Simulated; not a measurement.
# WC, a composed functional: a self-consistent calculation at fixed positions

Program: an electronic-structure code (development build), plane waves with its own PAW datasets. The cell matches entry 2100648 of the Crystallography Open Database, at 1.017 times its volume per atom.

## Input

Lengths are in Å, energies in eV and positions fractional. Keys for the starting density, mixing and convergence are left out.

```yaml
crystal:
  lattice:
    - [2.90601412, 0.0, 0.0]
    - [-1.45300706, 2.51667861, 0.0]
    - [0.0, 0.0, 2.83683288]
  atoms:
    - { symbol: W, position: [0.0, 0.0, 0.0] }
    - { symbol: C, position: [0.6667, 0.3333, 0.5] }
kpoints:
  mp_grid: { grid: [7, 7, 6], shift: [0.0, 0.0, 0.5] }
magnetization:
  spin_polarized: false
scf:
  occupations: { method: fermi_dirac }
  lower_state_search: "off"
hamiltonian:
  pseudopotentials: { kind: paw }
  xc: { exchange: { b88: 0.82, pbe: 0.18 }, correlation: lda }
basis:
  ecutwfc: 420
```

## Result

- Free energy: -10757.5942 eV per cell, -5378.7971 eV per atom (its zero depends on the PAW datasets)
- Energy extrapolated to zero smearing: -10757.5877 eV per cell
- Valence electrons: 18
- k-points at the start of the run: 48
- Spin: not polarised

Electrons near each atom are the smooth valence density's integral over a sphere (radii in Å: W 1.40, C 1.06). The spheres may overlap, only waves up to 11 Å⁻¹ are summed, and the values aren't ionic charges.

| Atom | Electrons |
|---|---|
| W 1 | 12.99 |
| C 2 | 4.15 |

Long-wave Fourier components of the smooth valence density, as its integral over the cell times exp(-iG·r), in electrons:

| h k l | d, Å | Re | Im |
|---|---|---|---|
| 0 0 1 | 2.837 | 4.60 | 0.00 |
| 1 -1 0 | 2.517 | 4.86 | -1.67 |
| 0 1 0 | 2.517 | 4.86 | -1.67 |
| 1 0 0 | 2.517 | 4.86 | 1.67 |
| 1 -1 1 | 1.883 | 3.96 | 0.97 |
| 1 -1 -1 | 1.883 | 3.96 | 0.97 |
| 0 1 1 | 1.883 | 3.96 | 0.97 |
| 0 1 -1 | 1.883 | 3.96 | 0.97 |
| 1 0 1 | 1.883 | 3.96 | -0.97 |
| 1 0 -1 | 1.883 | 3.96 | -0.97 |
| 1 -2 0 | 1.453 | 2.07 | 0.00 |
| 2 -1 0 | 1.453 | 2.07 | 0.00 |
| 1 1 0 | 1.453 | 2.07 | 0.00 |
| 0 0 2 | 1.418 | 1.89 | 0.00 |

This state isn't known to be the ground state.
